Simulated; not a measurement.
# Cu2S2, HSE06: a self-consistent calculation at fixed positions

Program: an electronic-structure code (development build), plane waves with its own PAW datasets. The cell is a known structure type with other elements put in, at an estimated volume. It was generated, and needn't be a real material.

## Input

Lengths are in Å, energies in eV and positions fractional. Keys for the starting density, mixing and convergence are left out.

```yaml
crystal:
  lattice:
    - [3.56216588, 0.0, 0.0]
    - [-1.78108243, 3.08492872, 0.0]
    - [0.0, 0.0, 5.58785233]
  atoms:
    - { symbol: Cu, position: [0.0, 0.0, 0.0], spin: 1.0 }
    - { symbol: Cu, position: [0.0, 0.0, 0.5], spin: 1.0 }
    - { symbol: S, position: [0.33333, 0.66667, 0.275] }
    - { symbol: S, position: [0.66666, 0.33333, 0.775] }
kpoints:
  mp_grid: { grid: [4, 4, 2], shift: [0, 0, 0] }
magnetization:
  spin_polarized: true
scf:
  occupations: { method: fermi_dirac }
hamiltonian:
  pseudopotentials: { kind: paw }
  xc: hse06
basis:
  ecutwfc: 420
```

## Result

The hybrid ran on the mesh above. Its free energy and density were then corrected to a 6×6×3 mesh, by adding the change that a PBE run showed between the two meshes.

- Free energy: -15053.2518 eV per cell, -3763.3130 eV per atom (its zero depends on the PAW datasets)
- Valence electrons: 50
- k-points at the start of the run: 8
- Spin: collinear, with every site's spin moment under 0.01 μB

Electrons near each atom are the smooth valence density's integral over a sphere (radii in Å: Cu 1.40, S 1.32). The spheres may overlap, only waves up to 11 Å⁻¹ are summed, and the values aren't ionic charges.

| Atom | Electrons |
|---|---|
| Cu 1 | 18.50 |
| Cu 2 | 18.50 |
| S 3 | 5.31 |
| S 4 | 5.31 |

Long-wave Fourier components of the smooth valence density, as its integral over the cell times exp(-iG·r), in electrons:

| h k l | d, Å | Re | Im |
|---|---|---|---|
| 1 -1 0 | 3.085 | 26.8 | 0.00 |
| 0 1 0 | 3.085 | 26.8 | 0.00 |
| 1 0 0 | 3.085 | 26.8 | 0.00 |
| 0 0 2 | 2.794 | 23.9 | 1.44 |
| 1 -1 1 | 2.701 | 3.59 | -0.57 |
| 1 -1 -1 | 2.701 | -3.59 | -0.57 |
| 0 1 1 | 2.701 | 3.59 | -0.57 |
| 0 1 -1 | 2.701 | -3.59 | -0.57 |
| 1 0 1 | 2.701 | -3.59 | 0.57 |
| 1 0 -1 | 2.701 | 3.59 | 0.57 |
| 0 1 2 | 2.071 | 24.4 | -0.24 |
| 0 1 -2 | 2.071 | 24.4 | 0.24 |
| 1 0 2 | 2.071 | 24.4 | -0.24 |
| 1 0 -2 | 2.071 | 24.4 | 0.24 |

This state isn't known to be the ground state.
